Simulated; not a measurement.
# K2Zn2Sb2, r2SCAN: a self-consistent calculation at fixed positions

Program: an electronic-structure code (development build), plane waves with its own PAW datasets. The cell is disordered. It was generated, and needn't be a real material.

## Input

Lengths are in Å, energies in eV and positions fractional. Keys for the starting density, mixing and convergence are left out.

```yaml
crystal:
  lattice:
    - [5.748262, 0.238578, -0.104577]
    - [0.241852, 6.441352, 0.010304]
    - [0.028198, -0.490343, 5.794174]
  atoms:
    - { symbol: K, position: [0.232955, 0.7026, 0.899753] }
    - { symbol: K, position: [0.729416, 0.685711, 0.448462] }
    - { symbol: Zn, position: [0.710738, 0.961398, 0.979427] }
    - { symbol: Zn, position: [0.530601, 0.180073, 0.551417] }
    - { symbol: Sb, position: [0.758172, 0.402727, 0.926443] }
    - { symbol: Sb, position: [0.156086, 0.301382, 0.247327] }
kpoints:
  mp_grid: { grid: [3, 3, 3], shift: [0.5, 0.5, 0.0] }
magnetization:
  spin_polarized: false
scf:
  occupations: { method: gaussian, width: 0.0111 }
  lower_state_search: "off"
hamiltonian:
  pseudopotentials: { kind: paw }
  xc: r2scan
basis:
  ecutwfc: 500
```

## Result

- Free energy: -22733.7870 eV per cell, -3788.9645 eV per atom (its zero depends on the PAW datasets)
- Energy extrapolated to zero smearing: -22733.7869 eV per cell
- Valence electrons: 72
- k-points at the start of the run: 14
- Spin: not polarised

Electrons near each atom are the smooth valence density's integral over a sphere (radii in Å: K 1.40, Zn 1.40, Sb 1.40). The spheres may overlap, only waves up to 11 Å⁻¹ are summed, and the values aren't ionic charges.

| Atom | Electrons |
|---|---|
| K 1 | 7.84 |
| K 2 | 7.85 |
| Zn 3 | 10.94 |
| Zn 4 | 10.95 |
| Sb 5 | 13.01 |
| Sb 6 | 12.96 |

Long-wave Fourier components of the smooth valence density, as the integral over the cell of the density times exp(-iG·r), in electrons:

| h k l | d, Å | Re | Im |
|---|---|---|---|
| 0 1 0 | 6.404 | -4.93 | -13.2 |
| 0 0 1 | 5.795 | 11.1 | -0.36 |
| 1 0 0 | 5.736 | -5.52 | 14.5 |
| 0 1 -1 | 4.482 | 5.13 | 2.58 |
| 1 1 0 | 4.448 | -11.9 | 4.91 |
| 0 1 1 | 4.133 | -8.75 | 5.99 |
| 1 -1 0 | 4.117 | -5.84 | 1.44 |
| 1 0 -1 | 4.098 | 18.8 | 14.8 |
| 1 0 1 | 4.056 | -1.75 | -2.22 |
| 1 1 -1 | 3.644 | 16.6 | -19.2 |
| 1 -1 1 | 3.429 | 1.48 | -4.10 |
| 1 1 1 | 3.423 | 6.27 | 11.7 |
| 1 -1 -1 | 3.287 | -20.2 | 26.0 |
| 0 2 0 | 3.202 | -10.0 | 4.83 |

This state isn't known to be the ground state.
